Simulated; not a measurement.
# Ta2O9SrBa3, a composed functional: a self-consistent calculation at fixed positions

Program: an electronic-structure code (development build), plane waves with its own PAW datasets. The cell matches entry 4124646 of the Crystallography Open Database, at 1.014 times its volume per atom.

## Input

Lengths are in Å, energies in eV and positions fractional. Keys for the starting density, mixing and convergence are left out.

```yaml
crystal:
  lattice:
    - [2.988726, 5.176623, 0.0]
    - [-2.988726, 5.176623, 0.0]
    - [0.0, 0.0, 7.504464]
  atoms:
    - { symbol: Ta, position: [0.3333, 0.3334, 0.1667] }
    - { symbol: Ta, position: [0.6667, 0.6666, 0.8333] }
    - { symbol: O, position: [0.1667, 0.6666, 0.3333] }
    - { symbol: O, position: [0.1667, 0.1667, 0.3333] }
    - { symbol: O, position: [0.6666, 0.1667, 0.3333] }
    - { symbol: O, position: [0.8333, 0.3334, 0.6667] }
    - { symbol: O, position: [0.3334, 0.8333, 0.6667] }
    - { symbol: O, position: [0.8333, 0.8333, 0.6667] }
    - { symbol: Sr, position: [0.0, 0.0, 0.5] }
    - { symbol: Ba, position: [0.0, 0.0, 0.0] }
    - { symbol: O, position: [0.5, 0.5, 0.0] }
    - { symbol: O, position: [0.0, 0.5, 0.0] }
    - { symbol: O, position: [0.5, 0.0, 0.0] }
    - { symbol: Ba, position: [0.3333, 0.3334, 0.6667] }
    - { symbol: Ba, position: [0.6667, 0.6666, 0.3333] }
kpoints:
  mp_grid: { grid: [4, 4, 3], shift: [0.0, 0.0, 0.0] }
magnetization:
  spin_polarized: false
scf:
  occupations: { method: fermi_dirac, width: 0.0428 }
  lower_state_search: "off"
hamiltonian:
  pseudopotentials: { kind: paw }
  xc: { exchange: r2scan, correlation: pbe }
basis:
  ecutwfc: 500
```

## Result

- Free energy: -46468.5233 eV per cell, -3097.9016 eV per atom (its zero depends on the PAW datasets)
- Energy extrapolated to zero smearing: -46468.5233 eV per cell
- Valence electrons: 120
- k-points at the start of the run: 17
- Spin: not polarised

Electrons near each atom are the smooth valence density's integral over a sphere (radii in Å: Ta 1.40, O 0.95, Sr 1.40, Ba 1.40). The spheres may overlap, only waves up to 11 Å⁻¹ are summed, and the values aren't ionic charges.

| Atom | Electrons |
|---|---|
| Ta 1 | 11.05 |
| Ta 2 | 11.05 |
| O 3 | 5.71 |
| O 4 | 5.71 |
| O 5 | 5.71 |
| O 6 | 5.71 |
| O 7 | 5.71 |
| O 8 | 5.71 |
| Sr 9 | 8.93 |
| Ba 10 | 7.34 |
| O 11 | 5.73 |
| O 12 | 5.73 |
| O 13 | 5.73 |
| Ba 14 | 7.33 |
| Ba 15 | 7.33 |

Long-wave Fourier components of the smooth valence density, as its integral over the cell times exp(-iG·r), in electrons:

| h k l | d, Å | Re | Im |
|---|---|---|---|
| 0 0 1 | 7.505 | 2.37 | 0.00 |
| 0 1 0 | 5.177 | -2.19 | 0.00 |
| 1 0 0 | 5.177 | -2.18 | 0.00 |
| 1 1 0 | 5.177 | -2.18 | 0.00 |
| 0 1 1 | 4.261 | -23.4 | 0.00 |
| 0 1 -1 | 4.261 | 2.12 | 0.00 |
| 1 1 1 | 4.261 | 2.13 | 0.00 |
| 1 1 -1 | 4.261 | -23.4 | 0.00 |
| 1 0 1 | 4.261 | -23.4 | 0.00 |
| 1 0 -1 | 4.261 | 2.13 | 0.00 |
| 0 0 2 | 3.752 | -2.23 | 0.00 |
| 0 1 2 | 3.038 | -1.45 | 0.00 |
| 0 1 -2 | 3.038 | 14.3 | 0.00 |
| 1 0 2 | 3.038 | -1.46 | 0.00 |

This state isn't known to be the ground state.
